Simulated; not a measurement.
# Hf2Rh, PBE: a self-consistent calculation at fixed positions

Program: an electronic-structure code (development build), plane waves with its own PAW datasets. The cell is a known structure type with other elements put in, then strained and with its atoms displaced. It was generated, and needn't be a real material.

## Input

Lengths are in Å, energies in eV and positions fractional. Keys for the starting density, mixing and convergence are left out.

```yaml
crystal:
  lattice:
    - [-0.004911, 3.14482, 0.036033]
    - [3.119677, -0.004911, -0.024189]
    - [1.600828, 1.505238, -5.660275]
  atoms:
    - { symbol: Hf, position: [0.353245, 0.372886, 0.349227] }
    - { symbol: Hf, position: [0.636329, 0.659625, 0.67839] }
    - { symbol: Rh, position: [0.007032, 0.990194, 0.01234] }
kpoints:
  mp_grid: { grid: [6, 6, 3], shift: [0.5, 0.0, 0.5] }
magnetization:
  spin_polarized: false
scf:
  occupations: { method: fermi_dirac }
  lower_state_search: "off"
hamiltonian:
  pseudopotentials: { kind: paw }
  xc: pbe
basis:
  ecutwfc: 420
```

## Result

- Free energy: -37846.6925 eV per cell, -12615.5642 eV per atom (its zero depends on the PAW datasets)
- Energy extrapolated to zero smearing: -37846.6605 eV per cell
- Valence electrons: 69
- k-points at the start of the run: 54
- Spin: not polarised

Electrons near each atom are the smooth valence density's integral over a sphere (radii in Å: Hf 1.40, Rh 1.40). The spheres may overlap, only waves up to 11 Å⁻¹ are summed, and the values aren't ionic charges.

| Atom | Electrons |
|---|---|
| Hf 1 | 24.20 |
| Hf 2 | 24.19 |
| Rh 3 | 16.22 |

Long-wave Fourier components of the smooth valence density, as its integral over the cell times exp(-iG·r), in electrons:

| h k l | d, Å | Re | Im |
|---|---|---|---|
| 0 0 1 | 5.665 | -8.55 | 0.88 |
| 1 0 0 | 3.048 | -11.3 | -1.21 |
| 0 1 1 | 3.019 | -1.43 | 2.17 |
| 1 0 1 | 3.012 | -1.36 | -0.66 |
| 0 1 0 | 2.996 | -10.8 | 2.87 |
| 0 0 2 | 2.832 | -5.52 | 1.16 |
| 1 0 -1 | 2.444 | 37.9 | 3.80 |
| 0 1 2 | 2.423 | 36.5 | -8.71 |
| 1 0 2 | 2.390 | 36.6 | -5.69 |
| 0 1 -1 | 2.387 | 37.2 | 0.73 |
| 1 -1 0 | 2.218 | 34.5 | 2.82 |
| 1 1 1 | 2.211 | 33.0 | -4.44 |
| 1 -1 -1 | 2.084 | -5.30 | -2.98 |
| 1 1 0 | 2.063 | 1.56 | 0.49 |

This state isn't known to be the ground state.
